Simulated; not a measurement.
# Ba4Bi4Zn2, PBE: a self-consistent calculation at fixed positions

Program: an electronic-structure code (development build), plane waves with its own PAW datasets. The cell is strained, with displaced atoms. It was generated, and needn't be a real material.

## Input

Lengths are in Å, energies in eV and positions fractional. Keys for the starting density, mixing and convergence are left out.

```yaml
crystal:
  lattice:
    - [0.201492, 0.023137, 7.053416]
    - [7.288307, -3.699938, 3.718409]
    - [7.103289, 3.732354, -3.311246]
  atoms:
    - { symbol: Ba, position: [0.318725, 0.070206, 0.672056] }
    - { symbol: Ba, position: [0.668678, 0.958059, 0.297024] }
    - { symbol: Ba, position: [0.178559, 0.673121, 0.055564] }
    - { symbol: Ba, position: [0.752508, 0.380167, 0.913439] }
    - { symbol: Bi, position: [0.183845, 0.87254, 0.356889] }
    - { symbol: Bi, position: [0.698782, 0.196088, 0.590365] }
    - { symbol: Bi, position: [0.222941, 0.37621, 0.834494] }
    - { symbol: Bi, position: [0.695676, 0.62337, 0.155102] }
    - { symbol: Zn, position: [0.281386, 0.48272, 0.521809] }
    - { symbol: Zn, position: [0.733433, 0.538619, 0.478561] }
kpoints:
  mp_grid: { grid: [4, 3, 3], shift: [0.0, 0.5, 0.0] }
magnetization:
  spin_polarized: false
scf:
  occupations: { method: fermi_dirac }
  lower_state_search: "off"
hamiltonian:
  pseudopotentials: { kind: paw }
  xc: pbe
basis:
  ecutwfc: 420
```

## Result

- Free energy: -80028.7798 eV per cell, -8002.8780 eV per atom (its zero depends on the PAW datasets)
- Energy extrapolated to zero smearing: -80028.7639 eV per cell
- Valence electrons: 124
- k-points at the start of the run: 19
- Spin: not polarised

Electrons near each atom are the smooth valence density's integral over a sphere (radii in Å: Ba 1.40, Bi 1.40, Zn 1.40). The spheres may overlap, only waves up to 11 Å⁻¹ are summed, and the values aren't ionic charges.

| Atom | Electrons |
|---|---|
| Ba 1 | 7.36 |
| Ba 2 | 7.39 |
| Ba 3 | 7.36 |
| Ba 4 | 7.36 |
| Bi 5 | 12.94 |
| Bi 6 | 12.98 |
| Bi 7 | 12.98 |
| Bi 8 | 13.04 |
| Zn 9 | 11.17 |
| Zn 10 | 11.16 |

Long-wave Fourier components of the smooth valence density, as its integral over the cell times exp(-iG·r), in electrons:

| h k l | d, Å | Re | Im |
|---|---|---|---|
| 0 1 1 | 7.187 | 28.8 | -1.33 |
| 0 0 1 | 6.629 | -19.0 | -2.01 |
| 0 1 0 | 6.607 | -21.6 | -1.23 |
| 1 1 0 | 6.473 | 4.43 | 0.34 |
| 1 0 -1 | 6.189 | -6.37 | -0.11 |
| 1 0 0 | 5.136 | -7.04 | 0.45 |
| 1 1 -1 | 5.104 | 1.44 | 1.83 |
| 1 1 1 | 4.269 | -22.5 | -10.5 |
| 1 2 0 | 4.239 | 22.2 | 6.28 |
| 1 -1 -1 | 4.094 | 15.3 | 9.50 |
| 1 0 -2 | 4.088 | -16.6 | -5.70 |
| 1 2 1 | 4.071 | 2.50 | 3.11 |
| 0 1 2 | 4.038 | -22.7 | -0.08 |
| 0 2 1 | 4.023 | -20.5 | -1.80 |

This state isn't known to be the ground state.
